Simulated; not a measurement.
# Er2Ga6Mo2, PBE +U: a self-consistent calculation at fixed positions

Program: an electronic-structure code (development build), plane waves with its own PAW datasets. The cell is a known structure type with other elements put in, at an estimated volume. It was generated, and needn't be a real material.

## Input

Lengths are in Å, energies in eV and positions fractional. Keys for the starting density, mixing and convergence are left out.

```yaml
crystal:
  lattice:
    - [7.99882922, 0.0, 0.0]
    - [0.0, 3.71232854, 0.0]
    - [-1.27818672, 0.0, 6.2268237]
  atoms:
    - { symbol: Er, position: [0.2909, 0.25, 0.8236] }
    - { symbol: Er, position: [0.7091, 0.75, 0.1764] }
    - { symbol: Ga, position: [0.992, 0.25, 0.41] }
    - { symbol: Ga, position: [0.008, 0.75, 0.59] }
    - { symbol: Mo, position: [0.7783, 0.25, 0.6903] }
    - { symbol: Mo, position: [0.2217, 0.75, 0.3097] }
    - { symbol: Ga, position: [0.996, 0.25, 0.085] }
    - { symbol: Ga, position: [0.004, 0.75, 0.915] }
    - { symbol: Ga, position: [0.475, 0.25, 0.416] }
    - { symbol: Ga, position: [0.525, 0.75, 0.584] }
kpoints:
  mp_grid: { grid: [3, 5, 3], shift: [0.5, 0.0, 0.5] }
magnetization:
  spin_polarized: true
scf:
  occupations: { method: fermi_dirac }
hamiltonian:
  pseudopotentials: { kind: paw }
  xc: pbe
  hubbard:
    projectors: all-electron-ortho-atomic
    sites:
      - { species: Er, l: f, u_eff: 3.35 }
      - { species: Mo, l: d, u_eff: 2.66 }
basis:
  ecutwfc: 420
```

## Result

- Free energy: -56774.5018 eV per cell, -5677.4502 eV per atom (its zero depends on the PAW datasets)
- Energy extrapolated to zero smearing: -56774.3788 eV per cell
- Valence electrons: 150
- k-points at the start of the run: 23 (the crystal's symmetry wasn't imposed)
- Spin: collinear
- Total spin moment of the cell: about 5.2 μB

Electrons near each atom are the smooth valence density's integral over a sphere (radii in Å: Er 1.40, Ga 1.40, Mo 1.40). The spheres may overlap, only waves up to 11 Å⁻¹ are summed, and the values aren't ionic charges. The spin moments are the program's own, from other spheres that don't overlap.

| Atom | Electrons | Spin moment, μB |
|---|---|---|
| Er 1 | 19.89 | 2.62 |
| Er 2 | 19.89 | 2.65 |
| Ga 3 | 13.10 | -0.01 |
| Ga 4 | 13.10 | 0.01 |
| Mo 5 | 12.50 | -1.27 |
| Mo 6 | 12.50 | 1.14 |
| Ga 7 | 13.12 | -0.01 |
| Ga 8 | 13.12 | 0.00 |
| Ga 9 | 12.68 | 0.00 |
| Ga 10 | 12.68 | 0.00 |

Long-wave Fourier components of the smooth valence density, as its integral over the cell times exp(-iG·r), in electrons:

| h k l | d, Å | Re | Im |
|---|---|---|---|
| 1 0 0 | 7.835 | 18.8 | 0.00 |
| 0 0 1 | 6.227 | -11.4 | 0.00 |
| 1 0 -1 | 5.436 | 3.52 | 0.00 |
| 1 0 1 | 4.458 | 24.0 | 0.00 |
| 2 0 0 | 3.918 | 13.5 | 0.00 |
| 2 0 -1 | 3.665 | -6.96 | 0.00 |
| 1 1 0 | 3.355 | -14.4 | 0.00 |
| 1 -1 0 | 3.355 | 14.4 | 0.00 |
| 0 1 1 | 3.189 | 12.9 | 0.00 |
| 0 1 -1 | 3.189 | -12.9 | 0.00 |
| 1 0 -2 | 3.116 | -25.3 | 0.00 |
| 0 0 2 | 3.113 | -3.43 | 0.00 |
| 1 1 -1 | 3.066 | -2.01 | 0.00 |
| 1 -1 -1 | 3.066 | 2.01 | 0.00 |

This state isn't known to be the ground state. An open f shell has many self-consistent states, and a run often ends in a higher one.
